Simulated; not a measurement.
# YbBaFe2O5, a composed functional: a self-consistent calculation at fixed positions

Program: an electronic-structure code (development build), plane waves with its own PAW datasets. The cell is a known structure type with other elements put in, at an estimated volume. It was generated, and needn't be a real material.

## Input

Lengths are in Å, energies in eV and positions fractional. Keys for the starting density, mixing and convergence are left out.

```yaml
crystal:
  lattice:
    - [3.958621, 0.0, 0.0]
    - [0.0, 3.944267, 0.0]
    - [0.0, 0.0, 7.611527]
  atoms:
    - { symbol: Yb, position: [0.0, 0.0, 0.5] }
    - { symbol: Ba, position: [0.0, 0.0, 0.0] }
    - { symbol: Fe, position: [0.5, 0.5, 0.26421] }
    - { symbol: Fe, position: [0.5, 0.5, 0.73579] }
    - { symbol: O, position: [0.5, 0.5, 0.0] }
    - { symbol: O, position: [0.5, 0.0, 0.3143] }
    - { symbol: O, position: [0.5, 0.0, 0.6857] }
    - { symbol: O, position: [0.0, 0.5, 0.3129] }
    - { symbol: O, position: [0.0, 0.5, 0.6871] }
kpoints:
  mp_grid: { grid: [5, 5, 3], shift: [0.5, 0.5, 0.0] }
magnetization:
  spin_polarized: false
scf:
  occupations: { method: fermi_dirac, width: 0.0562 }
  lower_state_search: standard
hamiltonian:
  pseudopotentials: { kind: paw }
  xc: { exchange: r2scan, correlation: pbesol }
basis:
  ecutwfc: 500
```

## Result

- Free energy: -31626.6576 eV per cell, -3514.0731 eV per atom (its zero depends on the PAW datasets)
- Energy extrapolated to zero smearing: -31626.5658 eV per cell
- Valence electrons: 96
- k-points at the start of the run: 18
- Spin: not polarised

Electrons near each atom are the smooth valence density's integral over a sphere (radii in Å: Yb 1.40, Ba 1.40, Fe 1.40, O 0.95). The spheres may overlap, only waves up to 11 Å⁻¹ are summed, and the values aren't ionic charges.

| Atom | Electrons |
|---|---|
| Yb 1 | 21.94 |
| Ba 2 | 7.35 |
| Fe 3 | 15.90 |
| Fe 4 | 15.90 |
| O 5 | 5.68 |
| O 6 | 5.70 |
| O 7 | 5.70 |
| O 8 | 5.70 |
| O 9 | 5.70 |

Long-wave Fourier components of the smooth valence density, as its integral over the cell times exp(-iG·r), in electrons:

| h k l | d, Å | Re | Im |
|---|---|---|---|
| 0 0 1 | 7.612 | -19.9 | 0.00 |
| 1 0 0 | 3.959 | -6.88 | 0.00 |
| 0 1 0 | 3.944 | -6.90 | 0.00 |
| 0 0 2 | 3.806 | -10.8 | 0.00 |
| 1 0 1 | 3.512 | -16.2 | 0.00 |
| 1 0 -1 | 3.512 | -16.2 | 0.00 |
| 0 1 1 | 3.502 | -16.4 | 0.00 |
| 0 1 -1 | 3.502 | -16.4 | 0.00 |
| 1 1 0 | 2.794 | 27.3 | 0.00 |
| 1 -1 0 | 2.794 | 27.3 | 0.00 |
| 1 0 2 | 2.744 | 35.2 | 0.00 |
| 1 0 -2 | 2.744 | 35.2 | 0.00 |
| 0 1 2 | 2.739 | 35.4 | 0.00 |
| 0 1 -2 | 2.739 | 35.4 | 0.00 |

This state isn't known to be the ground state.
